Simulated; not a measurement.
# GeRbI3, PBE: a self-consistent calculation at fixed positions

Program: an electronic-structure code (development build), plane waves with its own PAW datasets. The cell is strained, with displaced atoms. It was generated, and needn't be a real material.

## Input

Lengths are in Å, energies in eV and positions fractional. Keys for the starting density, mixing and convergence are left out.

```yaml
crystal:
  lattice:
    - [6.069717, 0.105675, -0.101591]
    - [0.105675, 5.811135, -0.042249]
    - [-0.101591, -0.042249, 6.051774]
  atoms:
    - { symbol: Ge, position: [0.010052, 0.002145, 0.997389] }
    - { symbol: Rb, position: [0.498348, 0.497857, 0.498994] }
    - { symbol: I, position: [0.499037, 0.013984, 0.000567] }
    - { symbol: I, position: [0.007823, 0.510868, 0.014652] }
    - { symbol: I, position: [0.981351, 0.99489, 0.489294] }
kpoints:
  mp_grid: { grid: [3, 3, 3], shift: [0.0, 0.5, 0.5] }
magnetization:
  spin_polarized: false
scf:
  occupations: { method: fermi_dirac }
  lower_state_search: "off"
hamiltonian:
  pseudopotentials: { kind: paw }
  xc: pbe
basis:
  ecutwfc: 420
```

## Result

- Free energy: -30104.8288 eV per cell, -6020.9658 eV per atom (its zero depends on the PAW datasets)
- Energy extrapolated to zero smearing: -30104.8281 eV per cell
- Valence electrons: 74
- k-points at the start of the run: 14
- Spin: not polarised

Electrons near each atom are the smooth valence density's integral over a sphere (radii in Å: Ge 1.40, Rb 1.40, I 1.40). The spheres may overlap, only waves up to 11 Å⁻¹ are summed, and the values aren't ionic charges.

| Atom | Electrons |
|---|---|
| Ge 1 | 12.43 |
| Rb 2 | 7.41 |
| I 3 | 15.07 |
| I 4 | 15.10 |
| I 5 | 15.10 |

Long-wave Fourier components of the smooth valence density, as the integral over the cell of the density times exp(-iG·r), in electrons:

| h k l | d, Å | Re | Im |
|---|---|---|---|
| 1 0 0 | 6.064 | 19.9 | 0.06 |
| 0 0 1 | 6.049 | 20.0 | -2.24 |
| 0 1 0 | 5.808 | 19.9 | -0.08 |
| 1 0 -1 | 4.355 | 4.02 | -1.10 |
| 1 1 0 | 4.270 | 3.99 | 3.77 |
| 0 1 -1 | 4.218 | 3.95 | -1.23 |
| 1 0 1 | 4.213 | 4.09 | -4.61 |
| 0 1 1 | 4.162 | 4.15 | -0.23 |
| 1 -1 0 | 4.123 | 3.99 | -0.92 |
| 1 1 -1 | 3.544 | -29.2 | -0.80 |
| 1 1 1 | 3.435 | -27.9 | 0.12 |
| 1 -1 -1 | 3.428 | -28.2 | -3.17 |
| 1 -1 1 | 3.386 | -27.8 | -2.24 |
| 2 0 0 | 3.032 | 44.0 | 0.38 |

This state isn't known to be the ground state.
